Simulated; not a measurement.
# Tb3InN, r2SCAN: a self-consistent calculation at fixed positions

Program: an electronic-structure code (development build), plane waves with its own PAW datasets. The cell is a known structure type with other elements put in, at an estimated volume. It was generated, and needn't be a real material.

## Input

Lengths are in Å, energies in eV and positions fractional. Keys for the starting density, mixing and convergence are left out.

```yaml
crystal:
  lattice:
    - [5.096579, 0.0, 0.0]
    - [0.0, 5.096579, 0.0]
    - [0.0, 0.0, 5.096579]
  atoms:
    - { symbol: Tb, position: [0.0, 0.5, 0.5] }
    - { symbol: Tb, position: [0.5, 0.0, 0.5] }
    - { symbol: Tb, position: [0.5, 0.5, 0.0] }
    - { symbol: In, position: [0.5, 0.5, 0.5] }
    - { symbol: "N", position: [0.0, 0.0, 0.0] }
kpoints:
  mp_grid: { grid: [4, 4, 4], shift: [0.0, 0.0, 0.0] }
magnetization:
  spin_polarized: false
scf:
  occupations: { method: fermi_dirac, width: 0.1239 }
  lower_state_search: standard
hamiltonian:
  pseudopotentials: { kind: paw }
  xc: r2scan
basis:
  ecutwfc: 500
```

## Result

- Free energy: -35842.2975 eV per cell, -7168.4595 eV per atom (its zero depends on the PAW datasets)
- Energy extrapolated to zero smearing: -35842.0233 eV per cell
- Valence electrons: 75
- k-points at the start of the run: 36 (the crystal's symmetry wasn't imposed)
- Spin: not polarised

Electrons near each atom are the smooth valence density's integral over a sphere (radii in Å: Tb 1.40, In 1.40, N 1.02). The spheres may overlap, only waves up to 11 Å⁻¹ are summed, and the values aren't ionic charges.

| Atom | Electrons |
|---|---|
| Tb 1 | 17.02 |
| Tb 2 | 17.02 |
| Tb 3 | 17.02 |
| In 4 | 12.62 |
| N 5 | 4.25 |

Long-wave Fourier components of the smooth valence density, as its integral over the cell times exp(-iG·r), in electrons:

| h k l | d, Å | Re | Im |
|---|---|---|---|
| 0 0 1 | 5.097 | -21.7 | 0.00 |
| 0 1 0 | 5.097 | -21.7 | 0.00 |
| 1 0 0 | 5.097 | -21.7 | 0.00 |
| 0 1 1 | 3.604 | -0.13 | 0.00 |
| 0 1 -1 | 3.604 | -0.15 | 0.00 |
| 1 0 1 | 3.604 | -0.13 | 0.00 |
| 1 0 -1 | 3.604 | -0.15 | 0.00 |
| 1 1 0 | 3.604 | -0.13 | 0.00 |
| 1 -1 0 | 3.604 | -0.15 | 0.00 |
| 1 1 1 | 2.942 | 30.3 | 0.00 |
| 1 1 -1 | 2.942 | 30.3 | 0.00 |
| 1 -1 1 | 2.942 | 30.3 | 0.00 |
| 1 -1 -1 | 2.942 | 30.3 | 0.00 |
| 0 0 2 | 2.548 | 39.4 | 0.00 |

This state isn't known to be the ground state.
